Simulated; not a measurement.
# CoDy3, PBEsol +U: a self-consistent calculation at fixed positions

Program: an electronic-structure code (development build), plane waves with its own PAW datasets. The cell is a known structure type with other elements put in, at an estimated volume. It was generated, and needn't be a real material.

## Input

Lengths are in Å, energies in eV and positions fractional. Keys for the starting density, mixing and convergence are left out.

```yaml
crystal:
  lattice:
    - [4.52220027, 0.0, 0.0]
    - [0.0, 4.52220027, 0.0]
    - [0.0, 0.0, 4.52220027]
  atoms:
    - { symbol: Co, position: [0.0, 0.0, 0.0], spin: 3, spin_axis: [0.0, 0.0, 1.0] }
    - { symbol: Dy, position: [0.0, 0.5, 0.5], spin: -5, spin_axis: [0.0, 0.0, 1.0] }
    - { symbol: Dy, position: [0.5, 0.0, 0.5], spin: 5, spin_axis: [0.0, 0.0, 1.0] }
    - { symbol: Dy, position: [0.5, 0.5, 0.0], spin: -5, spin_axis: [0.0, 0.0, 1.0] }
kpoints:
  mp_grid: { grid: [4, 4, 4], shift: [0.5, 0.5, 0.5] }
magnetization:
  noncollinear: true
  spin_orbit: false
scf:
  occupations: { method: fermi_dirac }
hamiltonian:
  pseudopotentials: { kind: paw }
  xc: pbesol
  hubbard:
    projectors: all-electron-ortho-atomic
    sites:
      - { species: Co, l: d, u_eff: 6.56 }
      - { species: Dy, l: f, u_eff: 2.94 }
basis:
  ecutwfc: 420
```

## Result

- Free energy: -36576.7295 eV per cell, -9144.1824 eV per atom (its zero depends on the PAW datasets)
- Energy extrapolated to zero smearing: -36576.6053 eV per cell
- Valence electrons: 77
- k-points at the start of the run: 8
- Spin: spinor wavefunctions
- Total spin moment of the cell: about (0.0, 0.0, -2.9) μB

Electrons near each atom are the smooth valence density's integral over a sphere (radii in Å: Co 1.39, Dy 1.40). The spheres may overlap, only waves up to 11 Å⁻¹ are summed, and the values aren't ionic charges. The spin moments are the program's own, under a smooth weight round each atom that overlaps its neighbours', so an atom can show some of a neighbour's spin and they needn't add up to the total.

| Atom | Electrons | Spin moment (x, y, z), μB |
|---|---|---|
| Co 1 | 16.31 | 0.00, 0.00, 1.89 |
| Dy 2 | 17.98 | 0.00, 0.00, -4.73 |
| Dy 3 | 17.99 | 0.00, 0.00, 4.73 |
| Dy 4 | 17.99 | 0.00, 0.00, -4.73 |

Eigenvalues of the Hubbard occupation matrices (spin and orbital together):

- Co 1 3d: 0.02 0.02 0.93 0.93 0.93 0.96 0.96 0.97 0.97 0.98
- Dy 2 4f: 0.00 0.00 0.01 0.01 0.22 0.99 0.99 1.00 1.00 1.00 1.00 1.00 1.00 1.00
- Dy 3 4f: 0.00 0.00 0.00 0.01 0.24 0.99 0.99 1.00 1.00 1.00 1.00 1.00 1.00 1.00
- Dy 4 4f: 0.00 0.00 0.01 0.01 0.22 0.99 0.99 1.00 1.00 1.00 1.00 1.00 1.00 1.00

Long-wave Fourier components of the smooth valence density, as its integral over the cell times exp(-iG·r), in electrons:

| h k l | d, Å | Re | Im |
|---|---|---|---|
| 0 0 1 | 4.522 | -1.08 | 0.00 |
| 0 1 0 | 4.522 | -1.10 | 0.00 |
| 1 0 0 | 4.522 | -1.08 | 0.00 |
| 1 1 1 | 2.611 | 45.3 | 0.00 |
| 1 1 -1 | 2.611 | 45.3 | 0.00 |
| 1 -1 1 | 2.611 | 45.3 | 0.00 |
| 1 -1 -1 | 2.611 | 45.3 | 0.00 |
| 0 0 2 | 2.261 | 40.1 | 0.00 |
| 0 2 0 | 2.261 | 40.1 | 0.00 |
| 2 0 0 | 2.261 | 40.1 | 0.00 |
| 0 1 2 | 2.022 | 1.00 | 0.00 |
| 0 1 -2 | 2.022 | 1.00 | 0.00 |
| 0 2 1 | 2.022 | 0.93 | 0.00 |
| 0 2 -1 | 2.022 | 0.93 | 0.00 |

This state isn't known to be the ground state. An open f shell has many self-consistent states, and a run often ends in a higher one.
